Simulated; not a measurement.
# B4P2Fe10, r2SCAN: a self-consistent calculation at fixed positions

Program: an electronic-structure code (development build), plane waves with its own PAW datasets. The cell is strained, with displaced atoms. It was generated, and needn't be a real material.

## Input

Lengths are in Å, energies in eV and positions fractional. Keys for the starting density, mixing and convergence are left out.

```yaml
crystal:
  lattice:
    - [-0.054776, 5.608176, 0.018953]
    - [5.240185, -0.054776, 0.00418]
    - [2.588766, 2.758839, -5.252433]
  atoms:
    - { symbol: B, position: [0.874028, 0.378489, 0.999403] }
    - { symbol: B, position: [0.382819, 0.111061, 0.999634] }
    - { symbol: B, position: [0.118469, 0.628934, 0.004358] }
    - { symbol: B, position: [0.623339, 0.882015, 0.002978] }
    - { symbol: P, position: [0.263825, 0.249585, 0.507727] }
    - { symbol: P, position: [0.767839, 0.748004, 0.488075] }
    - { symbol: Fe, position: [0.010201, 0.984456, 0.997613] }
    - { symbol: Fe, position: [0.497891, 0.498814, 0.01375] }
    - { symbol: Fe, position: [0.812532, 0.309453, 0.712284] }
    - { symbol: Fe, position: [0.308568, 0.478078, 0.716761] }
    - { symbol: Fe, position: [0.463984, 0.960035, 0.731172] }
    - { symbol: Fe, position: [0.966394, 0.800699, 0.7068] }
    - { symbol: Fe, position: [0.66747, 0.520533, 0.286718] }
    - { symbol: Fe, position: [0.195493, 0.679163, 0.28119] }
    - { symbol: Fe, position: [0.015928, 0.187155, 0.292155] }
    - { symbol: Fe, position: [0.522385, 0.029021, 0.280511] }
kpoints:
  mp_grid: { grid: [4, 4, 4], shift: [0.5, 0.5, 0.0] }
magnetization:
  spin_polarized: false
scf:
  occupations: { method: fermi_dirac }
  lower_state_search: "off"
hamiltonian:
  pseudopotentials: { kind: paw }
  xc: r2scan
basis:
  ecutwfc: 500
```

## Result

- Free energy: -47001.8093 eV per cell, -2937.6131 eV per atom (its zero depends on the PAW datasets)
- Energy extrapolated to zero smearing: -47001.4590 eV per cell
- Valence electrons: 182
- k-points at the start of the run: 32
- Spin: not polarised

Electrons near each atom are the smooth valence density's integral over a sphere (radii in Å: B 1.15, P 1.39, Fe 1.40). The spheres may overlap, only waves up to 11 Å⁻¹ are summed, and the values aren't ionic charges.

| Atom | Electrons |
|---|---|
| B 1 | 3.12 |
| B 2 | 3.19 |
| B 3 | 3.24 |
| B 4 | 3.25 |
| P 5 | 5.51 |
| P 6 | 5.42 |
| Fe 7 | 16.57 |
| Fe 8 | 16.56 |
| Fe 9 | 16.25 |
| Fe 10 | 16.25 |
| Fe 11 | 16.37 |
| Fe 12 | 16.30 |
| Fe 13 | 16.46 |
| Fe 14 | 16.42 |
| Fe 15 | 16.20 |
| Fe 16 | 16.31 |

Long-wave Fourier components of the smooth valence density, as its integral over the cell times exp(-iG·r), in electrons:

| h k l | d, Å | Re | Im |
|---|---|---|---|
| 0 0 1 | 5.264 | 6.36 | -1.12 |
| 1 0 0 | 4.963 | -1.79 | -1.75 |
| 1 0 1 | 4.935 | -2.33 | 1.70 |
| 0 1 0 | 4.694 | -1.67 | 2.19 |
| 0 1 1 | 4.688 | -0.22 | 3.17 |
| 1 -1 0 | 3.868 | 2.06 | -0.21 |
| 1 1 1 | 3.790 | 3.35 | -3.92 |
| 1 -1 -1 | 3.122 | 18.3 | 0.20 |
| 1 -1 1 | 3.111 | 19.9 | -3.71 |
| 1 1 0 | 3.084 | 23.7 | 0.51 |
| 1 1 2 | 3.067 | 23.1 | -0.84 |
| 1 0 -1 | 2.984 | -2.39 | -4.57 |
| 1 0 2 | 2.966 | 3.86 | -0.17 |
| 0 1 -1 | 2.918 | 3.30 | 0.49 |

This state isn't known to be the ground state.
